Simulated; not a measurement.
# CsClO3, a composed functional: a self-consistent calculation at fixed positions

Program: an electronic-structure code (development build), plane waves with its own PAW datasets. The cell is strained, with displaced atoms. It was generated, and needn't be a real material.

## Input

Lengths are in Å, energies in eV and positions fractional. Keys for the starting density, mixing and convergence are left out.

```yaml
crystal:
  lattice:
    - [3.15221, 1.810843, 2.682835]
    - [-3.264114, 1.872921, 2.771634]
    - [-0.002191, -3.72208, 2.75306]
  atoms:
    - { symbol: Cs, position: [0.00409, 0.997824, 0.982514] }
    - { symbol: Cl, position: [0.45305, 0.488725, 0.492208] }
    - { symbol: O, position: [0.533017, 0.148737, 0.510213] }
    - { symbol: O, position: [0.539381, 0.532906, 0.164436] }
    - { symbol: O, position: [0.142954, 0.504344, 0.517104] }
kpoints:
  mp_grid: { grid: [4, 4, 4], shift: [0.0, 0.0, 0.0] }
magnetization:
  spin_polarized: false
scf:
  occupations: { method: fermi_dirac }
  lower_state_search: "off"
hamiltonian:
  pseudopotentials: { kind: paw }
  xc: { exchange: slater, correlation: pbe }
basis:
  ecutwfc: 420
```

## Result

- Free energy: -8106.0306 eV per cell, -1621.2061 eV per atom (its zero depends on the PAW datasets)
- Energy extrapolated to zero smearing: -8106.0306 eV per cell
- Valence electrons: 34
- k-points at the start of the run: 36
- Spin: not polarised

Electrons near each atom are the smooth valence density's integral over a sphere (radii in Å: Cs 1.40, Cl 1.28, O 0.95). The spheres may overlap, only waves up to 11 Å⁻¹ are summed, and the values aren't ionic charges.

| Atom | Electrons |
|---|---|
| Cs 1 | 6.65 |
| Cl 2 | 8.67 |
| O 3 | 5.64 |
| O 4 | 5.71 |
| O 5 | 5.97 |

Long-wave Fourier components of the smooth valence density, as the integral over the cell of the density times exp(-iG·r), in electrons:

| h k l | d, Å | Re | Im |
|---|---|---|---|
| 0 1 0 | 4.670 | -6.66 | -3.35 |
| 0 0 1 | 4.625 | -7.25 | -3.31 |
| 1 0 0 | 4.515 | -6.30 | -3.19 |
| 0 1 1 | 3.337 | 7.69 | 8.63 |
| 1 1 0 | 3.287 | 6.26 | 7.05 |
| 1 0 1 | 3.280 | 7.48 | 8.52 |
| 0 1 -1 | 3.238 | 5.31 | 0.26 |
| 1 -1 0 | 3.207 | 4.85 | 0.87 |
| 1 0 -1 | 3.184 | 4.61 | -0.28 |
| 1 1 1 | 2.735 | 3.79 | -12.2 |
| 1 -1 1 | 2.636 | 6.99 | -4.87 |
| 1 -1 -1 | 2.635 | 7.52 | 2.61 |
| 1 1 -1 | 2.627 | 7.67 | -5.26 |
| 0 2 0 | 2.335 | 9.12 | -4.91 |

This state isn't known to be the ground state.
